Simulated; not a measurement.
# Au4In6Rb, a composed functional: a self-consistent calculation at fixed positions

Program: an electronic-structure code (development build), plane waves with its own PAW datasets. The cell is strained, with displaced atoms. It was generated, and needn't be a real material.

## Input

Lengths are in Å, energies in eV and positions fractional. Keys for the starting density, mixing and convergence are left out.

```yaml
crystal:
  lattice:
    - [8.042938, -0.037948, 0.07215]
    - [-4.054333, 6.921412, 0.002727]
    - [0.040061, 0.024877, 4.432782]
  atoms:
    - { symbol: Au, position: [0.345537, 0.674929, 0.989221] }
    - { symbol: Au, position: [0.78774, 0.218777, 0.553521] }
    - { symbol: Au, position: [0.419855, 0.1922, 0.462118] }
    - { symbol: Au, position: [0.779274, 0.561345, 0.542816] }
    - { symbol: In, position: [0.195381, 0.777913, 0.423447] }
    - { symbol: In, position: [0.602639, 0.788425, 0.503008] }
    - { symbol: In, position: [0.183286, 0.386026, 0.460867] }
    - { symbol: In, position: [0.515078, 0.491841, 0.954629] }
    - { symbol: In, position: [0.935204, 0.505091, 0.944713] }
    - { symbol: In, position: [0.522921, 0.068226, 0.016435] }
    - { symbol: Rb, position: [0.972504, 0.970282, 0.059157] }
kpoints:
  mp_grid: { grid: [3, 3, 4], shift: [0.0, 0.5, 0.0] }
magnetization:
  spin_polarized: false
scf:
  occupations: { method: cold, width: 0.0134 }
  lower_state_search: "off"
hamiltonian:
  pseudopotentials: { kind: paw }
  xc: { exchange: r2scan, correlation: pbe }
basis:
  ecutwfc: 500
```

## Result

- Free energy: -89594.0055 eV per cell, -8144.9096 eV per atom (its zero depends on the PAW datasets)
- Energy extrapolated to zero smearing: -89594.0055 eV per cell
- Valence electrons: 163
- k-points at the start of the run: 19
- Spin: not polarised

Electrons near each atom are the smooth valence density's integral over a sphere (radii in Å: Au 1.40, In 1.40, Rb 1.40). The spheres may overlap, only waves up to 11 Å⁻¹ are summed, and the values aren't ionic charges.

| Atom | Electrons |
|---|---|
| Au 1 | 18.18 |
| Au 2 | 17.96 |
| Au 3 | 17.94 |
| Au 4 | 18.12 |
| In 5 | 11.56 |
| In 6 | 11.52 |
| In 7 | 11.46 |
| In 8 | 11.64 |
| In 9 | 11.69 |
| In 10 | 11.57 |
| Rb 11 | 7.53 |

Long-wave Fourier components of the smooth valence density, as its integral over the cell times exp(-iG·r), in electrons:

| h k l | d, Å | Re | Im |
|---|---|---|---|
| 1 -1 0 | 6.978 | -22.7 | -5.62 |
| 1 0 0 | 6.920 | -23.1 | 5.35 |
| 0 1 0 | 6.902 | -23.3 | 0.10 |
| 0 0 1 | 4.432 | -22.5 | 2.62 |
| 2 -1 0 | 4.021 | 4.66 | -0.97 |
| 1 -2 0 | 4.010 | 4.82 | -2.87 |
| 1 1 0 | 3.977 | 1.38 | -2.44 |
| 1 0 1 | 3.769 | -21.3 | -13.4 |
| 1 -1 1 | 3.758 | -2.35 | 10.4 |
| 0 1 1 | 3.749 | -0.67 | 7.47 |
| 1 -1 -1 | 3.724 | -0.12 | 15.6 |
| 0 1 -1 | 3.710 | -4.01 | 30.1 |
| 1 0 -1 | 3.697 | 10.3 | -15.3 |
| 2 -2 0 | 3.489 | -6.48 | -3.28 |

This state isn't known to be the ground state.
